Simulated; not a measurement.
# V2F4, r2SCAN: a self-consistent calculation at fixed positions

Program: an electronic-structure code (development build), plane waves with its own PAW datasets. The cell is a known structure type with other elements put in, at an estimated volume. It was generated, and needn't be a real material.

## Input

Lengths are in Å, energies in eV and positions fractional. Keys for the starting density, mixing and convergence are left out.

```yaml
crystal:
  lattice:
    - [4.87911533, 0.0, 0.0]
    - [0.0, 4.87911533, 0.0]
    - [0.0, 0.0, 3.20729464]
  atoms:
    - { symbol: V, position: [0.0, 0.0, 0.0], spin: 3.0 }
    - { symbol: V, position: [0.5, 0.5, 0.5], spin: 3.0 }
    - { symbol: F, position: [0.304, 0.304, 0.0] }
    - { symbol: F, position: [0.696, 0.696, 0.0] }
    - { symbol: F, position: [0.804, 0.196, 0.5] }
    - { symbol: F, position: [0.196, 0.804, 0.5] }
kpoints:
  mp_grid: { grid: [4, 4, 6], shift: [0.0, 0.0, 0.5] }
magnetization:
  spin_polarized: true
scf:
  occupations: { method: gaussian, width: 0.0423 }
hamiltonian:
  pseudopotentials: { kind: paw }
  xc: r2scan
basis:
  ecutwfc: 500
```

## Result

- Free energy: -9079.7626 eV per cell, -1513.2938 eV per atom (its zero depends on the PAW datasets)
- Energy extrapolated to zero smearing: -9079.7626 eV per cell
- Valence electrons: 54
- k-points at the start of the run: 18
- Spin: collinear
- Total spin moment of the cell: about 6.0 μB

Electrons near each atom are the smooth valence density's integral over a sphere (radii in Å: V 1.40, F 0.96). The spheres may overlap, only waves up to 11 Å⁻¹ are summed, and the values aren't ionic charges. The spin moments are the program's own, from other spheres that don't overlap.

| Atom | Electrons | Spin moment, μB |
|---|---|---|
| V 1 | 12.17 | 2.30 |
| V 2 | 12.17 | 2.30 |
| F 3 | 6.77 | 0.03 |
| F 4 | 6.77 | 0.03 |
| F 5 | 6.77 | 0.03 |
| F 6 | 6.77 | 0.03 |

Long-wave Fourier components of the smooth valence density, as its integral over the cell times exp(-iG·r), in electrons:

| h k l | d, Å | Re | Im |
|---|---|---|---|
| 1 1 0 | 3.450 | 20.7 | 0.00 |
| 1 -1 0 | 3.450 | 20.7 | 0.00 |
| 0 1 1 | 2.680 | 8.64 | 0.00 |
| 0 1 -1 | 2.680 | 8.64 | 0.00 |
| 1 0 1 | 2.680 | 8.64 | 0.00 |
| 1 0 -1 | 2.680 | 8.64 | 0.00 |
| 0 2 0 | 2.440 | -0.58 | 0.00 |
| 2 0 0 | 2.440 | -0.58 | 0.00 |
| 1 1 1 | 2.349 | -16.6 | 0.00 |
| 1 1 -1 | 2.349 | -16.6 | 0.00 |
| 1 -1 1 | 2.349 | 16.6 | 0.00 |
| 1 -1 -1 | 2.349 | 16.6 | 0.00 |
| 1 2 0 | 2.182 | 10.4 | 0.00 |
| 1 -2 0 | 2.182 | -10.4 | 0.00 |

This state isn't known to be the ground state.
